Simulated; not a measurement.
# Si8P8, a composed functional: a self-consistent calculation at fixed positions

Program: an electronic-structure code (development build), plane waves with its own PAW datasets. The cell is a known structure type with other elements put in, then strained and with its atoms displaced. It was generated, and needn't be a real material.

## Input

Lengths are in Å, energies in eV and positions fractional. Keys for the starting density, mixing and convergence are left out.

```yaml
crystal:
  lattice:
    - [1.80508, 3.086117, 0.007077]
    - [-1.793449, 3.079401, 0.010215]
    - [-0.020528, 0.065323, 23.144236]
  atoms:
    - { symbol: Si, position: [0.304369, 0.390874, 0.255148] }
    - { symbol: Si, position: [0.560928, 0.688975, 0.749367] }
    - { symbol: P, position: [0.331865, 0.302002, 0.973827] }
    - { symbol: P, position: [0.691777, 0.638011, 0.468718] }
    - { symbol: P, position: [0.992269, 0.010786, 0.085191] }
    - { symbol: P, position: [0.01839, 0.072754, 0.594316] }
    - { symbol: P, position: [0.368016, 0.347567, 0.350269] }
    - { symbol: P, position: [0.684734, 0.663868, 0.84584] }
    - { symbol: P, position: [0.354462, 0.289542, 0.719804] }
    - { symbol: P, position: [0.617829, 0.729682, 0.224564] }
    - { symbol: Si, position: [0.365023, 0.29258, 0.627357] }
    - { symbol: Si, position: [0.727373, 0.668111, 0.131845] }
    - { symbol: Si, position: [0.988748, 0.947501, 0.99837] }
    - { symbol: Si, position: [0.077794, 0.948015, 0.490883] }
    - { symbol: Si, position: [0.38973, 0.273486, 0.875959] }
    - { symbol: Si, position: [0.68413, 0.658898, 0.372285] }
kpoints:
  mp_grid: { grid: [6, 6, 1], shift: [0.0, 0.5, 0.5] }
magnetization:
  spin_polarized: false
scf:
  occupations: { method: methfessel_paxton, width: 0.0202 }
  lower_state_search: "off"
hamiltonian:
  pseudopotentials: { kind: paw }
  xc: { exchange: slater, correlation: none }
basis:
  ecutwfc: 420
```

## Result

- Free energy: -10181.3506 eV per cell, -636.3344 eV per atom (its zero depends on the PAW datasets)
- Energy extrapolated to zero smearing: -10181.3506 eV per cell
- Valence electrons: 72
- k-points at the start of the run: 18
- Spin: not polarised

Electrons near each atom are the smooth valence density's integral over a sphere (radii in Å: Si 1.40, P 1.39). The spheres may overlap, only waves up to 11 Å⁻¹ are summed, and the values aren't ionic charges.

| Atom | Electrons |
|---|---|
| Si 1 | 4.01 |
| Si 2 | 4.11 |
| P 3 | 5.19 |
| P 4 | 5.27 |
| P 5 | 5.04 |
| P 6 | 5.05 |
| P 7 | 5.29 |
| P 8 | 5.11 |
| P 9 | 5.30 |
| P 10 | 5.15 |
| Si 11 | 4.15 |
| Si 12 | 3.69 |
| Si 13 | 4.36 |
| Si 14 | 4.05 |
| Si 15 | 4.01 |
| Si 16 | 4.20 |

Long-wave Fourier components of the smooth valence density, as its integral over the cell times exp(-iG·r), in electrons:

| h k l | d, Å | Re | Im |
|---|---|---|---|
| 0 0 1 | 23.144 | -0.23 | -0.18 |
| 0 0 2 | 11.572 | 0.33 | 1.19 |
| 0 0 3 | 7.715 | 1.59 | -0.73 |
| 0 0 4 | 5.786 | 0.78 | 0.23 |
| 0 0 5 | 4.629 | 0.60 | -1.68 |
| 0 0 6 | 3.857 | -0.10 | -0.51 |
| 0 0 7 | 3.306 | 0.28 | -0.87 |
| 1 0 0 | 3.113 | -4.06 | -0.51 |
| 0 1 0 | 3.103 | -1.79 | -0.39 |
| 1 0 1 | 3.086 | 2.56 | -0.71 |
| 1 0 -1 | 3.085 | -1.71 | 0.71 |
| 1 1 0 | 3.083 | -3.33 | -0.59 |
| 0 1 1 | 3.077 | 4.42 | 0.84 |
| 0 1 -1 | 3.074 | -2.09 | -1.08 |

This state isn't known to be the ground state.
